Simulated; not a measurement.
# Ti3Nb, RPBE with spin-orbit coupling: a self-consistent calculation at fixed positions

Program: an electronic-structure code (development build), plane waves with its own PAW datasets. The cell is a known structure type with other elements put in, at an estimated volume. It was generated, and needn't be a real material.

## Input

Lengths are in Å, energies in eV and positions fractional. Keys for the starting density, mixing and convergence are left out.

```yaml
crystal:
  lattice:
    - [4.007041, 0.0, 0.0]
    - [0.0, 4.007041, 0.0]
    - [0.0, 0.0, 4.007041]
  atoms:
    - { symbol: Ti, position: [0.0, 0.5, 0.5], spin: 1, spin_axis: [0.0, 0.0, 1.0] }
    - { symbol: Ti, position: [0.5, 0.0, 0.5], spin: 1, spin_axis: [0.0, 0.0, 1.0] }
    - { symbol: Ti, position: [0.5, 0.5, 0.0], spin: 1, spin_axis: [0.0, 0.0, 1.0] }
    - { symbol: Nb, position: [0.0, 0.0, 0.0], spin: 1, spin_axis: [0.0, 0.0, 1.0] }
kpoints:
  mp_grid: { grid: [5, 5, 5], shift: [0.5, 0.5, 0.5] }
magnetization:
  noncollinear: true
  spin_orbit: true
scf:
  occupations: { method: fermi_dirac }
hamiltonian:
  pseudopotentials: { kind: paw_fr }
  xc: rpbe
basis:
  ecutwfc: 420
```

## Result

- Free energy: -12071.8981 eV per cell, -3017.9745 eV per atom (its zero depends on the PAW datasets)
- Energy extrapolated to zero smearing: -12071.8056 eV per cell
- Valence electrons: 49
- k-points at the start of the run: 18
- Spin: spinor wavefunctions, with every site's spin moment under 0.01 μB

Electrons near each atom are the smooth valence density's integral over a sphere (radii in Å: Ti 1.40, Nb 1.40). The spheres may overlap, only waves up to 11 Å⁻¹ are summed, and the values aren't ionic charges.

| Atom | Electrons |
|---|---|
| Ti 1 | 11.16 |
| Ti 2 | 11.16 |
| Ti 3 | 11.16 |
| Nb 4 | 11.61 |

Long-wave Fourier components of the smooth valence density, as its integral over the cell times exp(-iG·r), in electrons:

| h k l | d, Å | Re | Im |
|---|---|---|---|
| 0 1 1 | 2.833 | -0.58 | 0.00 |
| 0 1 -1 | 2.833 | -0.58 | 0.00 |
| 1 0 1 | 2.833 | -0.58 | 0.00 |
| 1 0 -1 | 2.833 | -0.58 | 0.00 |
| 1 1 0 | 2.833 | -0.58 | 0.00 |
| 1 -1 0 | 2.833 | -0.58 | 0.00 |
| 1 1 1 | 2.313 | 21.9 | 0.00 |
| 1 1 -1 | 2.313 | 21.9 | 0.00 |
| 1 -1 1 | 2.313 | 21.9 | 0.00 |
| 1 -1 -1 | 2.313 | 21.9 | 0.00 |
| 0 0 2 | 2.003 | 18.2 | 0.00 |
| 0 2 0 | 2.003 | 18.2 | 0.00 |
| 2 0 0 | 2.003 | 18.2 | 0.00 |
| 0 1 2 | 1.792 | -1.21 | 0.00 |

This state isn't known to be the ground state.
